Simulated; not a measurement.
# Li4O4, PBE: a self-consistent calculation at fixed positions

Program: an electronic-structure code (development build), plane waves with its own PAW datasets. The cell matches entry 9008987 of the Crystallography Open Database, at 1.044 times its volume per atom.

## Input

Lengths are in Å, energies in eV and positions fractional. Keys for the starting density, mixing and convergence are left out.

```yaml
crystal:
  lattice:
    - [3.18724715, 0.0, 0.0]
    - [-1.59362358, 2.76023516, 0.0]
    - [0.0, 0.0, 7.76016573]
  atoms:
    - { symbol: Li, position: [0.0, 0.0, 0.0] }
    - { symbol: Li, position: [0.33333, 0.66667, 0.5] }
    - { symbol: Li, position: [0.66667, 0.33333, 0.25] }
    - { symbol: Li, position: [0.66666, 0.33333, 0.75] }
    - { symbol: O, position: [0.0, 0.0, 0.401] }
    - { symbol: O, position: [0.0, 0.0, 0.599] }
    - { symbol: O, position: [0.33333, 0.66667, 0.1] }
    - { symbol: O, position: [0.33334, 0.66667, 0.9] }
kpoints:
  mp_grid: { grid: [6, 6, 3], shift: [0.0, 0.0, 0.0] }
magnetization:
  spin_polarized: false
scf:
  occupations: { method: fermi_dirac, width: 0.0195 }
hamiltonian:
  pseudopotentials: { kind: paw }
  xc: pbe
basis:
  ecutwfc: 420
```

## Result

- Free energy: -3089.8812 eV per cell, -386.2352 eV per atom (its zero depends on the PAW datasets)
- Energy extrapolated to zero smearing: -3089.8812 eV per cell
- Valence electrons: 36
- k-points at the start of the run: 14
- Spin: not polarised

Electrons near each atom are the smooth valence density's integral over a sphere (radii in Å: Li 1.40, O 0.95). The spheres may overlap, only waves up to 11 Å⁻¹ are summed, and the values aren't ionic charges.

| Atom | Electrons |
|---|---|
| Li 1 | 3.99 |
| Li 2 | 4.00 |
| Li 3 | 3.10 |
| Li 4 | 3.10 |
| O 5 | 5.65 |
| O 6 | 5.65 |
| O 7 | 5.64 |
| O 8 | 5.64 |

Long-wave Fourier components of the smooth valence density, as its integral over the cell times exp(-iG·r), in electrons:

| h k l | d, Å | Re | Im |
|---|---|---|---|
| 0 0 1 | 7.760 | -0.04 | 0.00 |
| 0 0 2 | 3.880 | 6.24 | 0.00 |
| 1 0 0 | 2.760 | 3.25 | -5.62 |
| 0 1 0 | 2.760 | 3.25 | 5.62 |
| 1 -1 0 | 2.760 | 3.25 | 5.62 |
| 1 0 1 | 2.601 | -6.91 | -3.97 |
| 1 0 -1 | 2.601 | -6.91 | -3.97 |
| 0 1 1 | 2.601 | -6.91 | 3.97 |
| 0 1 -1 | 2.601 | -6.91 | 3.97 |
| 1 -1 1 | 2.601 | -6.91 | 3.97 |
| 1 -1 -1 | 2.601 | -6.91 | 3.97 |
| 0 0 3 | 2.587 | -0.14 | 0.00 |
| 1 0 2 | 2.249 | 3.52 | -5.96 |
| 1 0 -2 | 2.249 | 3.52 | -5.96 |

This state isn't known to be the ground state.
